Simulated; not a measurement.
# Ge4LiFe6, r2SCAN: a self-consistent calculation at fixed positions

Program: an electronic-structure code (development build), plane waves with its own PAW datasets. The cell matches entry 8104029 of the Crystallography Open Database, at 0.983 times its volume per atom.

## Input

Lengths are in Å, energies in eV and positions fractional. Keys for the starting density, mixing and convergence are left out.

```yaml
crystal:
  lattice:
    - [5.016815, 0.0, 0.0]
    - [-2.508408, 4.344691, 0.0]
    - [0.0, -2.896458, 6.516719]
  atoms:
    - { symbol: Ge, position: [0.333, 0.666, 0.999] }
    - { symbol: Ge, position: [0.667, 0.334, 0.001] }
    - { symbol: Li, position: [0.0, 0.0, 0.0] }
    - { symbol: Fe, position: [0.603, 0.706, 0.309] }
    - { symbol: Fe, position: [0.603, 0.206, 0.309] }
    - { symbol: Fe, position: [0.103, 0.706, 0.309] }
    - { symbol: Fe, position: [0.397, 0.294, 0.691] }
    - { symbol: Fe, position: [0.897, 0.294, 0.691] }
    - { symbol: Fe, position: [0.397, 0.794, 0.691] }
    - { symbol: Ge, position: [0.126, 0.252, 0.378] }
    - { symbol: Ge, position: [0.874, 0.748, 0.622] }
kpoints:
  mp_grid: { grid: [4, 5, 3], shift: [0.0, 0.0, 0.5] }
magnetization:
  spin_polarized: false
scf:
  occupations: { method: fermi_dirac }
  lower_state_search: "off"
hamiltonian:
  pseudopotentials: { kind: paw }
  xc: r2scan
basis:
  ecutwfc: 500
```

## Result

- Free energy: -44328.2192 eV per cell, -4029.8381 eV per atom (its zero depends on the PAW datasets)
- Energy extrapolated to zero smearing: -44327.8504 eV per cell
- Valence electrons: 155
- k-points at the start of the run: 31
- Spin: not polarised

Electrons near each atom are the smooth valence density's integral over a sphere (radii in Å: Ge 1.40, Li 1.40, Fe 1.40). The spheres may overlap, only waves up to 11 Å⁻¹ are summed, and the values aren't ionic charges.

| Atom | Electrons |
|---|---|
| Ge 1 | 13.27 |
| Ge 2 | 13.27 |
| Li 3 | 2.83 |
| Fe 4 | 16.07 |
| Fe 5 | 16.07 |
| Fe 6 | 16.07 |
| Fe 7 | 16.07 |
| Fe 8 | 16.07 |
| Fe 9 | 16.07 |
| Ge 10 | 13.39 |
| Ge 11 | 13.39 |

Long-wave Fourier components of the smooth valence density, as its integral over the cell times exp(-iG·r), in electrons:

| h k l | d, Å | Re | Im |
|---|---|---|---|
| 0 0 1 | 6.517 | -22.5 | 0.00 |
| 0 1 -1 | 4.241 | -14.5 | 0.00 |
| 1 0 0 | 4.241 | -14.5 | 0.00 |
| 1 -1 0 | 4.241 | -14.5 | 0.00 |
| 1 0 -1 | 3.970 | -16.4 | 0.00 |
| 1 -1 1 | 3.970 | -16.4 | 0.00 |
| 0 1 0 | 3.970 | -16.4 | 0.00 |
| 0 0 2 | 3.258 | -30.4 | 0.00 |
| 1 0 1 | 3.247 | -7.82 | 0.00 |
| 1 -1 -1 | 3.247 | -7.82 | 0.00 |
| 0 1 -2 | 3.247 | -7.82 | 0.00 |
| 0 1 1 | 2.906 | 1.55 | 0.00 |
| 1 0 -2 | 2.906 | 1.55 | 0.00 |
| 1 -1 2 | 2.906 | 1.55 | 0.00 |

This state isn't known to be the ground state.
